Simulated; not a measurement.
# K2Te8Pb2, a composed functional: a self-consistent calculation at fixed positions

Program: an electronic-structure code (development build), plane waves with its own PAW datasets. The cell is a known structure type with other elements put in, then strained and with its atoms displaced. It was generated, and needn't be a real material.

## Input

Lengths are in Å, energies in eV and positions fractional. Keys for the starting density, mixing and convergence are left out.

```yaml
crystal:
  lattice:
    - [6.831393, 0.016981, 0.037668]
    - [0.016981, 6.778489, 0.043266]
    - [0.047756, 0.054853, 8.655902]
  atoms:
    - { symbol: K, position: [0.259558, 0.242734, 0.000933] }
    - { symbol: K, position: [0.746686, 0.743013, 0.003314] }
    - { symbol: Te, position: [0.601006, 0.11925, 0.287625] }
    - { symbol: Te, position: [0.399806, 0.597899, 0.293416] }
    - { symbol: Te, position: [0.898619, 0.393416, 0.288506] }
    - { symbol: Te, position: [0.113616, 0.881718, 0.292388] }
    - { symbol: Te, position: [0.615555, 0.403336, 0.718609] }
    - { symbol: Te, position: [0.380135, 0.895769, 0.714734] }
    - { symbol: Te, position: [0.901863, 0.104608, 0.694912] }
    - { symbol: Te, position: [0.113774, 0.614498, 0.701962] }
    - { symbol: Pb, position: [0.245129, 0.24199, 0.504334] }
    - { symbol: Pb, position: [0.749145, 0.75837, 0.505521] }
kpoints:
  mp_grid: { grid: [3, 3, 2], shift: [0.5, 0.0, 0.5] }
magnetization:
  spin_polarized: false
scf:
  occupations: { method: fermi_dirac }
  lower_state_search: "off"
hamiltonian:
  pseudopotentials: { kind: paw }
  xc: { exchange: r2scan, correlation: pbe }
basis:
  ecutwfc: 500
```

## Result

- Free energy: -82883.3908 eV per cell, -6906.9492 eV per atom (its zero depends on the PAW datasets)
- Energy extrapolated to zero smearing: -82883.2913 eV per cell
- Valence electrons: 174
- k-points at the start of the run: 9
- Spin: not polarised

Electrons near each atom are the smooth valence density's integral over a sphere (radii in Å: K 1.40, Te 1.40, Pb 1.40). The spheres may overlap, only waves up to 11 Å⁻¹ are summed, and the values aren't ionic charges.

| Atom | Electrons |
|---|---|
| K 1 | 7.83 |
| K 2 | 7.83 |
| Te 3 | 14.09 |
| Te 4 | 14.09 |
| Te 5 | 14.08 |
| Te 6 | 14.10 |
| Te 7 | 14.07 |
| Te 8 | 14.14 |
| Te 9 | 14.10 |
| Te 10 | 14.13 |
| Pb 11 | 11.93 |
| Pb 12 | 11.91 |

Long-wave Fourier components of the smooth valence density, as its integral over the cell times exp(-iG·r), in electrons:

| h k l | d, Å | Re | Im |
|---|---|---|---|
| 0 0 1 | 8.655 | -39.7 | 0.26 |
| 1 0 0 | 6.831 | 0.24 | -2.14 |
| 0 1 0 | 6.778 | -0.48 | 0.52 |
| 1 0 1 | 5.391 | -2.50 | 2.18 |
| 0 1 1 | 5.370 | -3.22 | 1.14 |
| 1 0 -1 | 5.334 | -3.91 | -0.36 |
| 0 1 -1 | 5.304 | 0.55 | -2.08 |
| 1 1 0 | 4.823 | 6.42 | -1.89 |
| 1 -1 0 | 4.800 | -3.60 | -3.64 |
| 0 0 2 | 4.327 | -50.2 | -2.43 |
| 1 1 1 | 4.244 | -0.91 | 0.53 |
| 1 -1 -1 | 4.200 | 1.42 | -3.84 |
| 1 -1 1 | 4.195 | 2.07 | -0.63 |
| 1 1 -1 | 4.183 | -6.38 | -1.77 |

This state isn't known to be the ground state.
